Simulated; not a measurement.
# Bi4Te2O10, a composed functional: a self-consistent calculation at fixed positions

Program: an electronic-structure code (development build), plane waves with its own PAW datasets. The cell is a known structure type with other elements put in, then strained and with its atoms displaced. It was generated, and needn't be a real material.

## Input

Lengths are in Å, energies in eV and positions fractional. Keys for the starting density, mixing and convergence are left out.

```yaml
crystal:
  lattice:
    - [0.000695, 5.81621, -0.013917]
    - [6.707418, -2.907308, -0.001731]
    - [-2.414698, 2.923038, -6.446255]
  atoms:
    - { symbol: Bi, position: [0.282399, 0.375292, 0.792118] }
    - { symbol: Bi, position: [0.298261, 0.908764, 0.314646] }
    - { symbol: Bi, position: [0.587242, 0.0329, 0.846178] }
    - { symbol: Bi, position: [0.601902, 0.548632, 0.325417] }
    - { symbol: Te, position: [0.964356, 0.701895, 0.782166] }
    - { symbol: Te, position: [0.952269, 0.226143, 0.322306] }
    - { symbol: O, position: [0.669168, 0.49378, 0.960414] }
    - { symbol: O, position: [0.886227, 0.014048, 0.452934] }
    - { symbol: O, position: [0.220586, 0.891711, 0.676517] }
    - { symbol: O, position: [0.960872, 0.383543, 0.158822] }
    - { symbol: O, position: [0.097181, 0.475052, 0.564723] }
    - { symbol: O, position: [0.836877, 0.976255, 0.034319] }
    - { symbol: O, position: [0.588969, 0.231139, 0.45345] }
    - { symbol: O, position: [0.175045, 0.716488, 0.953336] }
    - { symbol: O, position: [0.280081, 0.186646, 0.180303] }
    - { symbol: O, position: [0.700606, 0.69718, 0.684278] }
kpoints:
  mp_grid: { grid: [4, 3, 3], shift: [0.5, 0.0, 0.5] }
magnetization:
  spin_polarized: false
scf:
  occupations: { method: fermi_dirac }
  lower_state_search: "off"
hamiltonian:
  pseudopotentials: { kind: paw }
  xc: { exchange: b88, correlation: lyp }
basis:
  ecutwfc: 420
```

## Result

- Free energy: -69374.7983 eV per cell, -4335.9249 eV per atom (its zero depends on the PAW datasets)
- Energy extrapolated to zero smearing: -69374.7055 eV per cell
- Valence electrons: 152
- k-points at the start of the run: 18
- Spin: not polarised

Electrons near each atom are the smooth valence density's integral over a sphere (radii in Å: Bi 1.40, Te 1.40, O 0.95). The spheres may overlap, only waves up to 11 Å⁻¹ are summed, and the values aren't ionic charges.

| Atom | Electrons |
|---|---|
| Bi 1 | 12.49 |
| Bi 2 | 12.53 |
| Bi 3 | 12.48 |
| Bi 4 | 12.50 |
| Te 5 | 15.09 |
| Te 6 | 14.83 |
| O 7 | 5.51 |
| O 8 | 5.60 |
| O 9 | 5.79 |
| O 10 | 5.62 |
| O 11 | 5.80 |
| O 12 | 5.59 |
| O 13 | 5.70 |
| O 14 | 5.62 |
| O 15 | 5.75 |
| O 16 | 5.70 |

Long-wave Fourier components of the smooth valence density, as its integral over the cell times exp(-iG·r), in electrons:

| h k l | d, Å | Re | Im |
|---|---|---|---|
| 0 0 1 | 6.442 | -2.31 | 1.96 |
| 0 1 0 | 6.284 | -0.03 | -2.22 |
| 0 1 -1 | 5.579 | 22.4 | 11.3 |
| 1 -1 1 | 5.163 | 6.85 | -3.60 |
| 1 0 0 | 5.152 | 9.98 | 1.01 |
| 1 0 1 | 4.660 | 1.40 | -0.05 |
| 1 -1 0 | 4.641 | -2.22 | -4.89 |
| 0 1 1 | 3.872 | -22.1 | -0.91 |
| 1 -1 2 | 3.608 | -5.36 | 2.74 |
| 1 0 -1 | 3.593 | -3.96 | 1.06 |
| 1 1 0 | 3.545 | -2.26 | -1.11 |
| 1 -2 1 | 3.544 | -2.34 | 6.43 |
| 0 1 -2 | 3.388 | 0.70 | -7.70 |
| 0 2 -1 | 3.318 | 3.70 | 1.97 |

This state isn't known to be the ground state.
